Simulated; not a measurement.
# La4Si2S8, revPBE: a self-consistent calculation at fixed positions

Program: an electronic-structure code (development build), plane waves with its own PAW datasets. The cell is a known structure type with other elements put in, at an estimated volume. It was generated, and needn't be a real material.

## Input

Lengths are in Å, energies in eV and positions fractional. Keys for the starting density, mixing and convergence are left out.

```yaml
crystal:
  lattice:
    - [6.533583, 0.0, 0.0]
    - [0.0, 6.600682, 0.0]
    - [-2.578732, 0.0, 7.801934]
  atoms:
    - { symbol: La, position: [0.71526, 0.25, 0.04825] }
    - { symbol: La, position: [0.28474, 0.75, 0.95175] }
    - { symbol: La, position: [0.77759, 0.25, 0.57195] }
    - { symbol: La, position: [0.22241, 0.75, 0.42805] }
    - { symbol: Si, position: [0.2807, 0.25, 0.204] }
    - { symbol: Si, position: [0.7193, 0.75, 0.796] }
    - { symbol: S, position: [0.114, 0.25, 0.9362] }
    - { symbol: S, position: [0.886, 0.75, 0.0638] }
    - { symbol: S, position: [0.0833, 0.25, 0.3663] }
    - { symbol: S, position: [0.9167, 0.75, 0.6337] }
    - { symbol: S, position: [0.4948, 0.999, 0.26449] }
    - { symbol: S, position: [0.5052, 0.499, 0.73551] }
    - { symbol: S, position: [0.5052, 0.001, 0.73551] }
    - { symbol: S, position: [0.4948, 0.501, 0.26449] }
kpoints:
  mp_grid: { grid: [3, 3, 3], shift: [0.5, 0.0, 0.5] }
magnetization:
  spin_polarized: false
scf:
  occupations: { method: fermi_dirac }
  lower_state_search: "off"
hamiltonian:
  pseudopotentials: { kind: paw }
  xc: revpbe
basis:
  ecutwfc: 420
```

## Result

- Free energy: -33559.4105 eV per cell, -2397.1008 eV per atom (its zero depends on the PAW datasets)
- Energy extrapolated to zero smearing: -33559.2029 eV per cell
- Valence electrons: 100
- k-points at the start of the run: 10
- Spin: not polarised

Electrons near each atom are the smooth valence density's integral over a sphere (radii in Å: La 1.40, Si 1.40, S 1.32). The spheres may overlap, only waves up to 11 Å⁻¹ are summed, and the values aren't ionic charges.

| Atom | Electrons |
|---|---|
| La 1 | 8.20 |
| La 2 | 8.20 |
| La 3 | 8.18 |
| La 4 | 8.18 |
| Si 5 | 4.20 |
| Si 6 | 4.20 |
| S 7 | 5.44 |
| S 8 | 5.44 |
| S 9 | 5.46 |
| S 10 | 5.46 |
| S 11 | 5.50 |
| S 12 | 5.50 |
| S 13 | 5.50 |
| S 14 | 5.50 |

Long-wave Fourier components of the smooth valence density, as its integral over the cell times exp(-iG·r), in electrons:

| h k l | d, Å | Re | Im |
|---|---|---|---|
| 0 0 1 | 7.802 | 3.68 | 0.00 |
| 1 0 0 | 6.204 | -5.71 | 0.00 |
| 1 0 -1 | 5.828 | 6.05 | 0.00 |
| 0 1 1 | 5.039 | -5.85 | 0.00 |
| 0 1 -1 | 5.039 | 5.85 | 0.00 |
| 1 1 0 | 4.520 | 12.2 | 0.00 |
| 1 -1 0 | 4.520 | -12.2 | 0.00 |
| 1 1 -1 | 4.369 | -2.31 | 0.00 |
| 1 -1 -1 | 4.369 | 2.31 | 0.00 |
| 1 0 1 | 4.249 | -9.23 | 0.00 |
| 0 0 2 | 3.901 | 3.20 | 0.00 |
| 1 0 -2 | 3.900 | -2.96 | 0.00 |
| 1 1 1 | 3.573 | -2.67 | 0.00 |
| 1 -1 1 | 3.573 | 2.67 | 0.00 |

This state isn't known to be the ground state.
